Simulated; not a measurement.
# P, a composed functional: a self-consistent calculation at fixed positions

Program: an electronic-structure code (development build), plane waves with its own PAW datasets. The system is an isolated atom, molecule or cluster in a periodic box.

## Input

Lengths are in Å, energies in eV and positions fractional. Keys for the starting density, mixing and convergence are left out.

```yaml
crystal:
  lattice:
    - [10.775608, 0.0, 0.0]
    - [0.0, 10.775608, 0.0]
    - [0.0, 0.0, 10.775608]
  atoms:
    - { symbol: P, position: [0.5, 0.5, 0.5], spin: 2.0 }
kpoints:
  mp_grid: { grid: [1, 1, 1], shift: [0.0, 0.0, 0.0] }
magnetization:
  spin_polarized: true
scf:
  occupations: { method: gaussian, width: 0.1644 }
hamiltonian:
  pseudopotentials: { kind: paw }
  xc: { exchange: r2scan, correlation: pbesol }
basis:
  ecutwfc: 500
total_charge: -1
```

## Result

- Free energy: -760.6040 eV per cell, -760.6040 eV per atom (its zero depends on the PAW datasets)
- Energy extrapolated to zero smearing: -760.6040 eV per cell
- Valence electrons: 6
- k-points at the start of the run: 1 (the crystal's symmetry wasn't imposed)
- Spin: collinear
- Total spin moment of the cell: about 2.0 μB

Electrons near each atom are the smooth valence density's integral over a sphere (radii in Å: P 1.39). The spheres may overlap, only waves up to 11 Å⁻¹ are summed, and the values aren't ionic charges. The spin moments are the program's own, from other spheres that don't overlap.

| Atom | Electrons | Spin moment, μB |
|---|---|---|
| P 1 | 3.93 | 2.00 |

Long-wave Fourier components of the smooth valence density, as its integral over the cell times exp(-iG·r), in electrons:

| h k l | d, Å | Re | Im |
|---|---|---|---|
| 0 0 1 | 10.776 | -5.34 | 0.00 |
| 0 1 0 | 10.776 | -5.34 | 0.00 |
| 1 0 0 | 10.776 | -5.34 | 0.00 |
| 0 1 1 | 7.620 | 4.68 | 0.00 |
| 0 1 -1 | 7.620 | 4.88 | 0.00 |
| 1 0 1 | 7.620 | 4.88 | 0.00 |
| 1 0 -1 | 7.620 | 4.67 | 0.00 |
| 1 1 0 | 7.620 | 4.88 | 0.00 |
| 1 -1 0 | 7.620 | 4.67 | 0.00 |
| 1 1 1 | 6.221 | -4.38 | 0.00 |
| 1 1 -1 | 6.221 | -4.38 | 0.00 |
| 1 -1 1 | 6.221 | -4.38 | 0.00 |
| 1 -1 -1 | 6.221 | -4.03 | 0.00 |
| 0 0 2 | 5.388 | 3.86 | 0.00 |

This state isn't known to be the ground state.
